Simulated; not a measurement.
# Ba4P4Zn2, a composed functional +U: a self-consistent calculation at fixed positions

Program: an electronic-structure code (development build), plane waves with its own PAW datasets. The cell is a known structure type with other elements put in, at an estimated volume. It was generated, and needn't be a real material.

## Input

Lengths are in Å, energies in eV and positions fractional. Keys for the starting density, mixing and convergence are left out.

```yaml
crystal:
  lattice:
    - [0.0, 0.0, 6.427744]
    - [6.5835, -3.379455, 3.213872]
    - [6.5835, 3.379455, -3.213872]
  atoms:
    - { symbol: Ba, position: [0.30525, 0.05533, 0.66583] }
    - { symbol: Ba, position: [0.69475, 0.94467, 0.33417] }
    - { symbol: Ba, position: [0.19475, 0.66583, 0.05533] }
    - { symbol: Ba, position: [0.80525, 0.33417, 0.94467] }
    - { symbol: P, position: [0.2974, 0.81087, 0.40567] }
    - { symbol: P, position: [0.7026, 0.18913, 0.59433] }
    - { symbol: P, position: [0.2026, 0.40567, 0.81087] }
    - { symbol: P, position: [0.7974, 0.59433, 0.18913] }
    - { symbol: Zn, position: [0.25, 0.5, 0.5] }
    - { symbol: Zn, position: [0.75, 0.5, 0.5] }
kpoints:
  mp_grid: { grid: [4, 3, 3], shift: [0.5, 0.5, 0.5] }
magnetization:
  spin_polarized: false
scf:
  occupations: { method: fermi_dirac }
  lower_state_search: "off"
hamiltonian:
  pseudopotentials: { kind: paw }
  xc: { exchange: { slater: 0.6, rpbe: 0.4 }, correlation: pbe }
  hubbard:
    projectors: all-electron-ortho-atomic
    sites: [{ species: P, l: p, u_eff: 2.3 }]
basis:
  ecutwfc: 420
```

## Result

- Free energy: -32691.4565 eV per cell, -3269.1457 eV per atom (its zero depends on the PAW datasets)
- Energy extrapolated to zero smearing: -32691.4560 eV per cell
- Valence electrons: 84
- k-points at the start of the run: 12
- Spin: not polarised

Electrons near each atom are the smooth valence density's integral over a sphere (radii in Å: Ba 1.40, P 1.39, Zn 1.40). The spheres may overlap, only waves up to 11 Å⁻¹ are summed, and the values aren't ionic charges.

| Atom | Electrons |
|---|---|
| Ba 1 | 7.37 |
| Ba 2 | 7.37 |
| Ba 3 | 7.37 |
| Ba 4 | 7.37 |
| P 5 | 4.45 |
| P 6 | 4.45 |
| P 7 | 4.45 |
| P 8 | 4.45 |
| Zn 9 | 11.29 |
| Zn 10 | 11.29 |

Eigenvalues of the Hubbard occupation matrices (for one spin):

- P 5 3p: 0.79 0.79 0.86
- P 6 3p: 0.79 0.79 0.86
- P 7 3p: 0.79 0.79 0.86
- P 8 3p: 0.79 0.79 0.86

Long-wave Fourier components of the smooth valence density, as its integral over the cell times exp(-iG·r), in electrons:

| h k l | d, Å | Re | Im |
|---|---|---|---|
| 0 1 1 | 6.583 | 20.0 | 0.00 |
| 0 0 1 | 6.013 | -18.9 | 0.00 |
| 0 1 0 | 6.013 | -18.9 | 0.00 |
| 1 0 -2 | 3.802 | 7.57 | 0.00 |
| 1 1 1 | 3.802 | 7.57 | 0.00 |
| 1 2 0 | 3.802 | -7.57 | 0.00 |
| 1 -1 -1 | 3.802 | -7.57 | 0.00 |
| 0 1 2 | 3.681 | -22.4 | 0.00 |
| 0 2 1 | 3.681 | -22.4 | 0.00 |
| 0 1 -1 | 3.380 | -2.85 | 0.00 |
| 0 2 2 | 3.292 | -5.53 | 0.00 |
| 2 1 -1 | 3.214 | 6.64 | 0.00 |
| 0 0 2 | 3.006 | 17.3 | 0.00 |
| 0 2 0 | 3.006 | 17.3 | 0.00 |

This state isn't known to be the ground state.
